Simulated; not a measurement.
# Eu2Ni2Au4, PBE: a self-consistent calculation at fixed positions

Program: an electronic-structure code (development build), plane waves with its own PAW datasets. The cell is a known structure type with other elements put in, then strained and with its atoms displaced. It was generated, and needn't be a real material.

## Input

Lengths are in Å, energies in eV and positions fractional. Keys for the starting density, mixing and convergence are left out.

```yaml
crystal:
  lattice:
    - [4.133217, -0.037332, 0.012408]
    - [2.111866, -4.989025, 0.045927]
    - [-0.021688, 0.05727, -7.225627]
  atoms:
    - { symbol: Eu, position: [0.06356, 0.884213, 0.750156] }
    - { symbol: Eu, position: [0.954981, 0.108123, 0.251563] }
    - { symbol: Ni, position: [0.775168, 0.433601, 0.743842] }
    - { symbol: Ni, position: [0.205371, 0.566261, 0.26] }
    - { symbol: Au, position: [0.340952, 0.306663, 0.948625] }
    - { symbol: Au, position: [0.64291, 0.697583, 0.451523] }
    - { symbol: Au, position: [0.658712, 0.688421, 0.055885] }
    - { symbol: Au, position: [0.337488, 0.31223, 0.554998] }
kpoints:
  mp_grid: { grid: [5, 4, 3], shift: [0.0, 0.0, 0.5] }
magnetization:
  spin_polarized: false
scf:
  occupations: { method: fermi_dirac, width: 0.037 }
  lower_state_search: "off"
hamiltonian:
  pseudopotentials: { kind: paw }
  xc: pbe
basis:
  ecutwfc: 420
```

## Result

- Free energy: -81799.7007 eV per cell, -10224.9626 eV per atom (its zero depends on the PAW datasets)
- Energy extrapolated to zero smearing: -81799.5765 eV per cell
- Valence electrons: 146
- k-points at the start of the run: 31
- Spin: not polarised

Electrons near each atom are the smooth valence density's integral over a sphere (radii in Å: Eu 1.40, Ni 1.38, Au 1.40). The spheres may overlap, only waves up to 11 Å⁻¹ are summed, and the values aren't ionic charges.

| Atom | Electrons |
|---|---|
| Eu 1 | 14.77 |
| Eu 2 | 14.77 |
| Ni 3 | 17.88 |
| Ni 4 | 17.87 |
| Au 5 | 17.97 |
| Au 6 | 18.01 |
| Au 7 | 17.98 |
| Au 8 | 18.02 |

Long-wave Fourier components of the smooth valence density, as its integral over the cell times exp(-iG·r), in electrons:

| h k l | d, Å | Re | Im |
|---|---|---|---|
| 0 0 1 | 7.225 | -1.99 | 0.23 |
| 0 1 0 | 4.969 | -31.7 | 0.65 |
| 0 1 -1 | 4.125 | -13.3 | -0.25 |
| 0 1 1 | 4.064 | 15.4 | -1.40 |
| 1 1 0 | 3.841 | -4.67 | -1.14 |
| 1 0 0 | 3.792 | -2.87 | -1.87 |
| 0 0 2 | 3.612 | -9.08 | -0.53 |
| 1 1 -1 | 3.408 | -7.75 | -1.48 |
| 1 1 1 | 3.375 | 6.05 | 1.71 |
| 1 0 1 | 3.358 | -6.64 | -0.90 |
| 1 0 -1 | 3.356 | 7.41 | 2.69 |
| 0 1 -2 | 2.944 | -2.13 | -0.69 |
| 0 1 2 | 2.900 | -3.20 | 0.55 |
| 1 1 -2 | 2.647 | -37.0 | -1.20 |

A later search on this cell and these settings reached a state 1.5 meV per atom lower, so the state above isn't the ground state.
